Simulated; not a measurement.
# O7Be4Se, PBE: a self-consistent calculation at fixed positions

Program: an electronic-structure code (development build), plane waves with its own PAW datasets. The cell is a known structure type with other elements put in, then strained and with its atoms displaced. It was generated, and needn't be a real material.

## Input

Lengths are in Å, energies in eV and positions fractional. Keys for the starting density, mixing and convergence are left out.

```yaml
crystal:
  lattice:
    - [0.033936, 3.651801, 3.648129]
    - [3.753049, -0.023324, 3.705389]
    - [3.745974, 3.701987, -0.016249]
  atoms:
    - { symbol: O, position: [0.736399, 0.772569, 0.751378] }
    - { symbol: O, position: [0.753143, 0.252019, 0.24494] }
    - { symbol: O, position: [0.741144, 0.257471, 0.754866] }
    - { symbol: O, position: [0.257131, 0.743756, 0.730895] }
    - { symbol: O, position: [0.26532, 0.736208, 0.252114] }
    - { symbol: O, position: [0.731214, 0.751295, 0.267487] }
    - { symbol: O, position: [0.260882, 0.257896, 0.735968] }
    - { symbol: Be, position: [0.62041, 0.617956, 0.655182] }
    - { symbol: Be, position: [0.12378, 0.618436, 0.631985] }
    - { symbol: Be, position: [0.616892, 0.631548, 0.114441] }
    - { symbol: Be, position: [0.616331, 0.110771, 0.64193] }
    - { symbol: Se, position: [0.012246, 0.995533, 0.999013] }
kpoints:
  mp_grid: { grid: [4, 4, 4], shift: [0.5, 0.5, 0.0] }
magnetization:
  spin_polarized: false
scf:
  occupations: { method: fermi_dirac }
  lower_state_search: "off"
hamiltonian:
  pseudopotentials: { kind: paw }
  xc: pbe
basis:
  ecutwfc: 420
```

## Result

- Free energy: -9816.5832 eV per cell, -818.0486 eV per atom (its zero depends on the PAW datasets)
- Energy extrapolated to zero smearing: -9816.5568 eV per cell
- Valence electrons: 66
- k-points at the start of the run: 32
- Spin: not polarised

Electrons near each atom are the smooth valence density's integral over a sphere (radii in Å: O 0.95, Be 1.31, Se 1.40). The spheres may overlap, only waves up to 11 Å⁻¹ are summed, and the values aren't ionic charges.

| Atom | Electrons |
|---|---|
| O 1 | 6.07 |
| O 2 | 5.79 |
| O 3 | 5.83 |
| O 4 | 5.85 |
| O 5 | 5.88 |
| O 6 | 5.75 |
| O 7 | 5.89 |
| Be 8 | 5.28 |
| Be 9 | 5.20 |
| Be 10 | 5.35 |
| Be 11 | 5.56 |
| Se 12 | 16.21 |

Long-wave Fourier components of the smooth valence density, as its integral over the cell times exp(-iG·r), in electrons:

| h k l | d, Å | Re | Im |
|---|---|---|---|
| 0 1 0 | 4.308 | 10.8 | 6.94 |
| 0 0 1 | 4.297 | 10.1 | 6.94 |
| 1 1 1 | 4.271 | 10.2 | -7.29 |
| 1 0 0 | 4.220 | 8.59 | 5.54 |
| 0 1 1 | 3.732 | 16.5 | -0.13 |
| 1 0 1 | 3.688 | 16.3 | -0.22 |
| 1 1 0 | 3.684 | 16.5 | -0.45 |
| 1 2 1 | 2.637 | 5.52 | -1.25 |
| 1 1 2 | 2.633 | 5.61 | -1.60 |
| 0 1 -1 | 2.633 | 5.54 | -0.95 |
| 1 -1 0 | 2.614 | 5.40 | 1.14 |
| 1 0 -1 | 2.607 | 5.63 | 0.36 |
| 2 1 1 | 2.581 | 5.46 | -0.44 |
| 1 2 2 | 2.253 | 11.7 | 3.21 |

This state isn't known to be the ground state.
